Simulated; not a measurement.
# Ni4Dy2Cu4, r2SCAN: a self-consistent calculation at fixed positions

Program: an electronic-structure code (development build), plane waves with its own PAW datasets. The cell is a known structure type with other elements put in, at an estimated volume. It was generated, and needn't be a real material.

## Input

Lengths are in Å, energies in eV and positions fractional. Keys for the starting density, mixing and convergence are left out.

```yaml
crystal:
  lattice:
    - [0.0, 7.58414547, 0.0]
    - [3.79207274, 0.0, 0.0]
    - [1.89603637, 1.89603637, -4.54922912]
  atoms:
    - { symbol: Ni, position: [0.375, 0.25, 0.5], spin: 2.0 }
    - { symbol: Ni, position: [0.875, 0.25, 0.5], spin: 2.0 }
    - { symbol: Ni, position: [0.125, 0.75, 0.5], spin: 2.0 }
    - { symbol: Ni, position: [0.625, 0.75, 0.5], spin: 2.0 }
    - { symbol: Dy, position: [0.0, 0.0, 0.0], spin: 5.0 }
    - { symbol: Dy, position: [0.5, 0.0, 0.0], spin: 5.0 }
    - { symbol: Cu, position: [0.1875, 0.375, 0.25], spin: 1.0 }
    - { symbol: Cu, position: [0.6875, 0.375, 0.25], spin: 1.0 }
    - { symbol: Cu, position: [0.3125, 0.625, 0.75], spin: 1.0 }
    - { symbol: Cu, position: [0.8125, 0.625, 0.75], spin: 1.0 }
kpoints:
  mp_grid: { grid: [3, 5, 4], shift: [0.0, 0.0, 0.0] }
magnetization:
  spin_polarized: true
scf:
  occupations: { method: fermi_dirac }
hamiltonian:
  pseudopotentials: { kind: paw }
  xc: r2scan
basis:
  ecutwfc: 500
```

## Result

- Free energy: -71142.1021 eV per cell, -7114.2102 eV per atom (its zero depends on the PAW datasets)
- Energy extrapolated to zero smearing: -71142.0012 eV per cell
- Valence electrons: 188
- k-points at the start of the run: 31
- Spin: collinear
- Total spin moment of the cell: about 9.9 μB

Electrons near each atom are the smooth valence density's integral over a sphere (radii in Å: Ni 1.38, Dy 1.40, Cu 1.40). The spheres may overlap, only waves up to 11 Å⁻¹ are summed, and the values aren't ionic charges. The spin moments are the program's own, from other spheres that don't overlap.

| Atom | Electrons | Spin moment, μB |
|---|---|---|
| Ni 1 | 18.27 | -0.02 |
| Ni 2 | 18.27 | -0.02 |
| Ni 3 | 18.27 | -0.02 |
| Ni 4 | 18.27 | -0.02 |
| Dy 5 | 17.83 | 4.89 |
| Dy 6 | 17.83 | 4.89 |
| Cu 7 | 19.36 | -0.01 |
| Cu 8 | 19.36 | -0.01 |
| Cu 9 | 19.36 | -0.01 |
| Cu 10 | 19.36 | -0.01 |

Long-wave Fourier components of the smooth valence density, as its integral over the cell times exp(-iG·r), in electrons:

| h k l | d, Å | Re | Im |
|---|---|---|---|
| 0 0 1 | 4.549 | -31.6 | 0.00 |
| 0 1 0 | 3.500 | -16.2 | 0.00 |
| 0 1 1 | 3.500 | -16.2 | 0.00 |
| 2 0 1 | 3.500 | -16.2 | 0.00 |
| 2 0 0 | 3.500 | -16.2 | 0.00 |
| 2 1 1 | 2.681 | 26.7 | 0.00 |
| 2 -1 0 | 2.681 | 26.7 | 0.00 |
| 0 1 2 | 2.369 | 56.8 | 0.00 |
| 0 1 -1 | 2.369 | 56.7 | 0.00 |
| 2 0 2 | 2.369 | 56.7 | 0.00 |
| 2 0 -1 | 2.369 | 56.7 | 0.00 |
| 2 1 2 | 2.310 | 67.0 | 0.00 |
| 2 -1 1 | 2.310 | 67.0 | 0.00 |
| 2 1 0 | 2.310 | 67.0 | 0.00 |

This state isn't known to be the ground state. An open f shell has many self-consistent states, and a run often ends in a higher one.
